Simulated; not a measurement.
# Si4O7, a composed functional: a self-consistent calculation at fixed positions

Program: an electronic-structure code (development build), plane waves with its own PAW datasets. The cell is a crystal's, with a point defect. It was generated, and needn't be a real material.

## Input

Lengths are in Å, energies in eV and positions fractional. Keys for the starting density, mixing and convergence are left out.

```yaml
crystal:
  lattice:
    - [0.078941, 5.203854, 0.024597]
    - [4.378299, -2.533559, 0.014294]
    - [-0.050265, -0.040266, -8.426981]
  atoms:
    - { symbol: Si, position: [0.684344, 0.348741, 0.81662] }
    - { symbol: Si, position: [0.329112, 0.660309, 0.310652] }
    - { symbol: Si, position: [0.675664, 0.352428, 0.176727] }
    - { symbol: Si, position: [0.334626, 0.678121, 0.677804] }
    - { symbol: O, position: [0.326924, 0.658269, 0.49588] }
    - { symbol: O, position: [0.534984, 0.009646, 0.760168] }
    - { symbol: O, position: [0.474941, 0.989977, 0.245097] }
    - { symbol: O, position: [0.509495, 0.507772, 0.764051] }
    - { symbol: O, position: [0.501342, 0.511134, 0.256156] }
    - { symbol: O, position: [0.962887, 0.475456, 0.253657] }
    - { symbol: O, position: [0.013976, 0.512971, 0.75175] }
kpoints:
  mp_grid: { grid: [4, 4, 2], shift: [0.0, 0.0, 0.0] }
magnetization:
  spin_polarized: false
scf:
  occupations: { method: fermi_dirac }
hamiltonian:
  pseudopotentials: { kind: paw }
  xc:
    exchange: { pbe: { weight: 1.0, kappa: 0.62, mu: 0.1589 } }
    correlation: { lda: 1.0 }
basis:
  ecutwfc: 420
```

## Result

- Free energy: -6554.4510 eV per cell, -595.8592 eV per atom (its zero depends on the PAW datasets)
- Energy extrapolated to zero smearing: -6554.4510 eV per cell
- Valence electrons: 58
- k-points at the start of the run: 20
- Spin: not polarised

Electrons near each atom are the smooth valence density's integral over a sphere (radii in Å: Si 1.40, O 0.95). The spheres may overlap, only waves up to 11 Å⁻¹ are summed, and the values aren't ionic charges.

| Atom | Electrons |
|---|---|
| Si 1 | 6.81 |
| Si 2 | 8.01 |
| Si 3 | 6.63 |
| Si 4 | 7.44 |
| O 5 | 6.10 |
| O 6 | 6.02 |
| O 7 | 5.98 |
| O 8 | 6.01 |
| O 9 | 6.09 |
| O 10 | 6.06 |
| O 11 | 6.02 |

Long-wave Fourier components of the smooth valence density, as its integral over the cell times exp(-iG·r), in electrons:

| h k l | d, Å | Re | Im |
|---|---|---|---|
| 0 0 1 | 8.426 | -4.79 | -0.25 |
| 1 0 0 | 4.543 | -17.1 | -2.93 |
| 1 -1 0 | 4.423 | -17.2 | 4.62 |
| 0 1 0 | 4.416 | -17.8 | 4.83 |
| 0 0 2 | 4.213 | -30.9 | 2.11 |
| 1 0 -1 | 4.023 | 2.39 | 6.88 |
| 1 0 1 | 3.976 | 0.80 | 7.50 |
| 0 1 -1 | 3.930 | 3.15 | -6.82 |
| 1 -1 -1 | 3.920 | 3.49 | -6.87 |
| 1 -1 1 | 3.913 | 1.10 | -6.93 |
| 0 1 1 | 3.893 | 2.49 | -6.43 |
| 1 0 -2 | 3.111 | 8.15 | -4.04 |
| 1 0 2 | 3.068 | 7.92 | -6.40 |
| 0 1 -2 | 3.066 | 7.89 | 4.64 |

This state isn't known to be the ground state.
